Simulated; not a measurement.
# Ni5Lu, PBE: a self-consistent calculation at fixed positions

Program: an electronic-structure code (development build), plane waves with its own PAW datasets. The cell is a known structure type with other elements put in, then strained and with its atoms displaced. It was generated, and needn't be a real material.

## Input

Lengths are in Å, energies in eV and positions fractional. Keys for the starting density, mixing and convergence are left out.

```yaml
crystal:
  lattice:
    - [4.769036, 0.006122, 0.043753]
    - [-2.379217, 4.324434, -0.122035]
    - [0.035456, -0.093723, 3.747299]
  atoms:
    - { symbol: Ni, position: [0.515918, 0.985116, 0.490804] }
    - { symbol: Ni, position: [0.519513, 0.508856, 0.517566] }
    - { symbol: Ni, position: [6.0e-05, 0.493107, 0.4521] }
    - { symbol: Ni, position: [0.347126, 0.655021, 0.009615] }
    - { symbol: Ni, position: [0.663797, 0.335596, 0.964683] }
    - { symbol: Lu, position: [0.053134, 0.064142, 0.01406] }
kpoints:
  mp_grid: { grid: [4, 4, 5], shift: [0.5, 0.5, 0.5] }
magnetization:
  spin_polarized: false
scf:
  occupations: { method: fermi_dirac }
  lower_state_search: "off"
hamiltonian:
  pseudopotentials: { kind: paw }
  xc: pbe
basis:
  ecutwfc: 420
```

## Result

- Free energy: -43932.0166 eV per cell, -7322.0028 eV per atom (its zero depends on the PAW datasets)
- Energy extrapolated to zero smearing: -43931.8960 eV per cell
- Valence electrons: 115
- k-points at the start of the run: 40
- Spin: not polarised

Electrons near each atom are the smooth valence density's integral over a sphere (radii in Å: Ni 1.38, Lu 1.40). The spheres may overlap, only waves up to 11 Å⁻¹ are summed, and the values aren't ionic charges.

| Atom | Electrons |
|---|---|
| Ni 1 | 18.00 |
| Ni 2 | 18.19 |
| Ni 3 | 18.11 |
| Ni 4 | 18.18 |
| Ni 5 | 18.16 |
| Lu 6 | 23.05 |

Long-wave Fourier components of the smooth valence density, as its integral over the cell times exp(-iG·r), in electrons:

| h k l | d, Å | Re | Im |
|---|---|---|---|
| 0 1 0 | 4.324 | -13.6 | -6.88 |
| 1 0 0 | 4.181 | -13.1 | -2.62 |
| 1 -1 0 | 4.170 | -7.90 | 4.84 |
| 0 0 1 | 3.744 | 4.71 | -2.97 |
| 0 1 -1 | 2.900 | 11.5 | -7.51 |
| 1 -1 1 | 2.842 | 22.1 | 3.47 |
| 1 0 -1 | 2.799 | 18.5 | -1.06 |
| 1 0 1 | 2.780 | 11.1 | -15.0 |
| 0 1 1 | 2.765 | 15.9 | -8.63 |
| 1 -1 -1 | 2.732 | 14.0 | -3.63 |
| 1 1 0 | 2.470 | 23.1 | -12.8 |
| 1 -2 0 | 2.463 | 25.6 | 7.11 |
| 2 -1 0 | 2.384 | 25.3 | -6.80 |
| 0 2 0 | 2.162 | 33.0 | -8.46 |

This state isn't known to be the ground state.
